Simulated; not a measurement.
# UO2F2, PBE: a self-consistent calculation at fixed positions

Program: an electronic-structure code (development build), plane waves with its own PAW datasets. The cell matches entry 9009152 of the Crystallography Open Database, at 1.000 times its volume per atom.

## Input

Lengths are in Å, energies in eV and positions fractional. Keys for the starting density, mixing and convergence are left out.

```yaml
crystal:
  lattice:
    - [2.103, 1.21417, 5.23067]
    - [-2.103, 1.21417, 5.23067]
    - [0.0, -2.42834, 5.23067]
  atoms:
    - { symbol: U, position: [0.0, 0.0, 0.0] }
    - { symbol: O, position: [0.122, 0.122, 0.122] }
    - { symbol: O, position: [0.878, 0.878, 0.878] }
    - { symbol: F, position: [0.294, 0.294, 0.294] }
    - { symbol: F, position: [0.706, 0.706, 0.706] }
kpoints:
  mp_grid: { grid: [5, 5, 5], shift: [0.5, 0.5, 0.5] }
magnetization:
  spin_polarized: false
scf:
  occupations: { method: gaussian, width: 0.1897 }
  lower_state_search: "off"
hamiltonian:
  pseudopotentials: { kind: paw }
  xc: pbe
basis:
  ecutwfc: 420
```

## Result

- Free energy: -16846.2594 eV per cell, -3369.2519 eV per atom (its zero depends on the PAW datasets)
- Energy extrapolated to zero smearing: -16846.2594 eV per cell
- Valence electrons: 40
- k-points at the start of the run: 19
- Spin: not polarised

Electrons near each atom are the smooth valence density's integral over a sphere (radii in Å: U 1.40, O 0.95, F 0.96). The spheres may overlap, only waves up to 11 Å⁻¹ are summed, and the values aren't ionic charges.

| Atom | Electrons |
|---|---|
| U 1 | 11.31 |
| O 2 | 5.60 |
| O 3 | 5.60 |
| F 4 | 6.68 |
| F 5 | 6.68 |

Long-wave Fourier components of the smooth valence density, as the integral over the cell of the density times exp(-iG·r), in electrons:

| h k l | d, Å | Re | Im |
|---|---|---|---|
| 1 1 1 | 5.231 | 11.7 | 0.00 |
| 1 0 0 | 3.548 | 10.7 | 0.00 |
| 0 0 1 | 3.548 | 10.7 | 0.00 |
| 0 1 0 | 3.548 | 10.7 | 0.00 |
| 1 0 1 | 3.304 | -3.10 | 0.00 |
| 0 1 1 | 3.304 | -3.10 | 0.00 |
| 1 1 0 | 3.304 | -3.10 | 0.00 |
| 2 1 1 | 2.669 | 0.84 | 0.00 |
| 1 1 2 | 2.669 | 0.84 | 0.00 |
| 1 2 1 | 2.669 | 0.84 | 0.00 |
| 2 2 2 | 2.615 | 3.89 | 0.00 |
| 2 1 2 | 2.378 | -11.7 | 0.00 |
| 1 2 2 | 2.378 | -11.7 | 0.00 |
| 2 2 1 | 2.378 | -11.7 | 0.00 |

This state isn't known to be the ground state.
